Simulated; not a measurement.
# RuO2H2SiRh2B, PBE: a self-consistent calculation at fixed positions

Program: an electronic-structure code (development build), plane waves with its own PAW datasets. The cell is a stack of two films. It was generated, and needn't be a real material.

## Input

Lengths are in Å, energies in eV and positions fractional. Keys for the starting density, mixing and convergence are left out.

```yaml
crystal:
  lattice:
    - [5.065854, -0.07712, -0.194346]
    - [-0.05353, 3.60704, 0.036336]
    - [-0.206797, 0.055703, 5.731506]
  atoms:
    - { symbol: Ru, position: [0.903842, 0.2337, 0.069531] }
    - { symbol: O, position: [0.118485, 0.235129, 0.370505] }
    - { symbol: O, position: [0.674275, 0.787376, 0.203747] }
    - { symbol: H, position: [0.344845, 0.219685, 0.372807] }
    - { symbol: H, position: [0.411225, 0.795166, 0.182505] }
    - { symbol: Si, position: [0.334188, 0.575228, 0.687269] }
    - { symbol: Rh, position: [0.080309, 0.118138, 0.695297] }
    - { symbol: Rh, position: [0.619967, 0.119682, 0.668169] }
    - { symbol: B, position: [0.835165, 0.556336, 0.696687] }
kpoints:
  mp_grid: { grid: [4, 5, 3], shift: [0.5, 0.5, 0.5] }
magnetization:
  spin_polarized: false
scf:
  occupations: { method: fermi_dirac, width: 0.1073 }
  lower_state_search: "off"
hamiltonian:
  pseudopotentials: { kind: paw }
  xc: pbe
basis:
  ecutwfc: 420
```

## Result

- Free energy: -20634.6128 eV per cell, -2292.7348 eV per atom (its zero depends on the PAW datasets)
- Energy extrapolated to zero smearing: -20634.5019 eV per cell
- Valence electrons: 71
- k-points at the start of the run: 30
- Spin: not polarised

Electrons near each atom are the smooth valence density's integral over a sphere (radii in Å: Ru 1.40, O 0.95, H 0.66, Si 1.40, Rh 1.40, B 1.15). The spheres may overlap, only waves up to 11 Å⁻¹ are summed, and the values aren't ionic charges.

| Atom | Electrons |
|---|---|
| Ru 1 | 15.08 |
| O 2 | 5.79 |
| O 3 | 5.46 |
| H 4 | 0.73 |
| H 5 | 0.53 |
| Si 6 | 4.25 |
| Rh 7 | 17.35 |
| Rh 8 | 16.99 |
| B 9 | 3.12 |

Long-wave Fourier components of the smooth valence density, as its integral over the cell times exp(-iG·r), in electrons:

| h k l | d, Å | Re | Im |
|---|---|---|---|
| 0 0 1 | 5.719 | -4.08 | 15.3 |
| 1 0 0 | 5.054 | 13.1 | 10.3 |
| 1 0 -1 | 3.934 | 4.37 | 9.00 |
| 1 0 1 | 3.655 | 8.00 | 6.16 |
| 0 1 0 | 3.605 | 17.9 | -26.5 |
| 0 1 1 | 3.075 | 4.79 | 12.2 |
| 0 1 -1 | 3.025 | -14.2 | -8.53 |
| 1 -1 0 | 2.976 | 1.53 | 16.2 |
| 1 1 0 | 2.896 | 1.30 | -11.6 |
| 0 0 2 | 2.859 | -13.1 | -21.5 |
| 1 -1 -1 | 2.706 | -9.68 | 8.58 |
| 1 1 -1 | 2.613 | 10.8 | -11.1 |
| 1 -1 1 | 2.579 | 2.24 | 2.12 |
| 1 0 -2 | 2.571 | -8.05 | 1.04 |

This state isn't known to be the ground state.
